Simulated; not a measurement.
# Fe4Sn4Ti4, PBE: a self-consistent calculation at fixed positions

Program: an electronic-structure code (development build), plane waves with its own PAW datasets. The cell is disordered. It was generated, and needn't be a real material.

## Input

Lengths are in Å, energies in eV and positions fractional. Keys for the starting density, mixing and convergence are left out.

```yaml
crystal:
  lattice:
    - [7.062274, -0.843703, 0.001442]
    - [-1.425075, 5.914367, 0.087374]
    - [0.1006, -0.52867, 6.467725]
  atoms:
    - { symbol: Fe, position: [0.366201, 0.24177, 0.130646] }
    - { symbol: Fe, position: [0.261918, 0.607836, 0.525502] }
    - { symbol: Fe, position: [0.245982, 0.724718, 0.99656] }
    - { symbol: Fe, position: [0.556062, 0.932966, 0.74728] }
    - { symbol: Sn, position: [0.993673, 0.182073, 0.200002] }
    - { symbol: Sn, position: [0.739627, 0.312588, 0.985371] }
    - { symbol: Sn, position: [0.771822, 0.75815, 0.049509] }
    - { symbol: Sn, position: [0.476878, 0.484645, 0.800722] }
    - { symbol: Ti, position: [0.848091, 0.340564, 0.563274] }
    - { symbol: Ti, position: [0.539676, 0.964299, 0.302222] }
    - { symbol: Ti, position: [0.248919, 0.068892, 0.594724] }
    - { symbol: Ti, position: [0.834361, 0.808116, 0.491459] }
kpoints:
  mp_grid: { grid: [3, 3, 3], shift: [0.5, 0.0, 0.0] }
magnetization:
  spin_polarized: false
scf:
  occupations: { method: fermi_dirac }
  lower_state_search: "off"
hamiltonian:
  pseudopotentials: { kind: paw }
  xc: pbe
basis:
  ecutwfc: 420
```

## Result

- Free energy: -52005.8634 eV per cell, -4333.8219 eV per atom (its zero depends on the PAW datasets)
- Energy extrapolated to zero smearing: -52005.4315 eV per cell
- Valence electrons: 168
- k-points at the start of the run: 14
- Spin: not polarised

Electrons near each atom are the smooth valence density's integral over a sphere (radii in Å: Fe 1.40, Sn 1.40, Ti 1.40). The spheres may overlap, only waves up to 11 Å⁻¹ are summed, and the values aren't ionic charges.

| Atom | Electrons |
|---|---|
| Fe 1 | 15.38 |
| Fe 2 | 15.24 |
| Fe 3 | 15.06 |
| Fe 4 | 15.54 |
| Sn 5 | 12.46 |
| Sn 6 | 12.55 |
| Sn 7 | 12.49 |
| Sn 8 | 12.52 |
| Ti 9 | 10.63 |
| Ti 10 | 10.73 |
| Ti 11 | 10.55 |
| Ti 12 | 10.65 |

Long-wave Fourier components of the smooth valence density, as its integral over the cell times exp(-iG·r), in electrons:

| h k l | d, Å | Re | Im |
|---|---|---|---|
| 1 0 0 | 6.668 | -22.3 | -2.66 |
| 0 0 1 | 6.475 | 8.85 | 3.44 |
| 0 1 0 | 5.693 | 7.09 | 2.76 |
| 1 -1 0 | 5.340 | -10.2 | 13.1 |
| 1 0 1 | 4.649 | -11.5 | -11.6 |
| 1 0 -1 | 4.642 | -10.2 | 21.9 |
| 0 1 -1 | 4.417 | 8.07 | 4.25 |
| 1 -1 1 | 4.249 | 3.74 | -21.7 |
| 0 1 1 | 4.146 | -18.6 | -16.2 |
| 1 -1 -1 | 4.002 | 5.90 | -1.26 |
| 1 1 0 | 3.736 | -2.12 | 2.50 |
| 2 -1 0 | 3.445 | 4.56 | 5.55 |
| 2 0 0 | 3.334 | -23.4 | 20.3 |
| 1 1 -1 | 3.295 | 5.41 | -9.26 |

This state isn't known to be the ground state.
